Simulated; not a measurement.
# Cr2Cl4, r2SCAN0: a self-consistent calculation at fixed positions

Program: an electronic-structure code (development build), plane waves with its own PAW datasets. The cell matches entry 9009085 of the Crystallography Open Database, at 1.023 times its volume per atom.

## Input

Lengths are in Å, energies in eV and positions fractional. Keys for the starting density, mixing and convergence are left out.

```yaml
crystal:
  lattice:
    - [6.01885869, 0.0, 0.0]
    - [0.0, 6.67373953, 0.0]
    - [0.0, 0.0, 3.51419135]
  atoms:
    - { symbol: Cr, position: [0.0, 0.0, 0.0], spin: 3.0 }
    - { symbol: Cr, position: [0.5, 0.5, 0.5], spin: 3.0 }
    - { symbol: Cl, position: [0.278, 0.362, 0.0], spin: 0.0 }
    - { symbol: Cl, position: [0.722, 0.638, 0.0], spin: 0.0 }
    - { symbol: Cl, position: [0.778, 0.138, 0.5], spin: 0.0 }
    - { symbol: Cl, position: [0.222, 0.862, 0.5], spin: 0.0 }
kpoints:
  mp_grid: { grid: [2, 2, 3], shift: [0, 0, 0] }
magnetization:
  spin_polarized: true
scf:
  occupations: { method: gaussian, width: 0.1946 }
  lower_state_search: full
hamiltonian:
  pseudopotentials: { kind: paw }
  xc: r2scan0
basis:
  ecutwfc: 500
```

## Result

The hybrid ran on the mesh above. Its free energy and density were then corrected to a 3×3×5 mesh, by adding the change that an r2SCAN run showed between the two meshes.

- Free energy: -11105.6143 eV per cell, -1850.9357 eV per atom (its zero depends on the PAW datasets)
- Valence electrons: 56
- Spin: collinear
- Total spin moment of the cell: about 0.0 μB

Electrons near each atom are the smooth valence density's integral over a sphere (radii in Å: Cr 1.40, Cl 1.28). The spheres may overlap, only waves up to 11 Å⁻¹ are summed, and the values aren't ionic charges. The spin moments are the program's own, from other spheres that don't overlap.

| Atom | Electrons | Spin moment, μB |
|---|---|---|
| Cr 1 | 12.99 | -3.48 |
| Cr 2 | 12.99 | 3.48 |
| Cl 3 | 6.31 | -0.03 |
| Cl 4 | 6.31 | -0.03 |
| Cl 5 | 6.31 | 0.03 |
| Cl 6 | 6.31 | 0.03 |

Long-wave Fourier components of the smooth valence density, as its integral over the cell times exp(-iG·r), in electrons:

| h k l | d, Å | Re | Im |
|---|---|---|---|
| 1 1 0 | 4.470 | 24.8 | 0.00 |
| 1 -1 0 | 4.470 | 24.8 | 0.00 |
| 0 2 0 | 3.337 | 17.3 | 0.00 |
| 0 1 1 | 3.109 | 9.45 | 0.00 |
| 0 1 -1 | 3.109 | 9.45 | 0.00 |
| 1 0 1 | 3.035 | 16.2 | 0.00 |
| 1 0 -1 | 3.035 | 16.2 | 0.00 |
| 2 0 0 | 3.009 | 5.61 | 0.00 |
| 1 2 0 | 2.918 | 13.0 | 0.00 |
| 1 -2 0 | 2.918 | -13.0 | 0.00 |
| 1 1 1 | 2.763 | -9.30 | 0.00 |
| 1 1 -1 | 2.763 | -9.30 | 0.00 |
| 1 -1 1 | 2.763 | 9.30 | 0.00 |
| 1 -1 -1 | 2.763 | 9.30 | 0.00 |

This state isn't known to be the ground state.
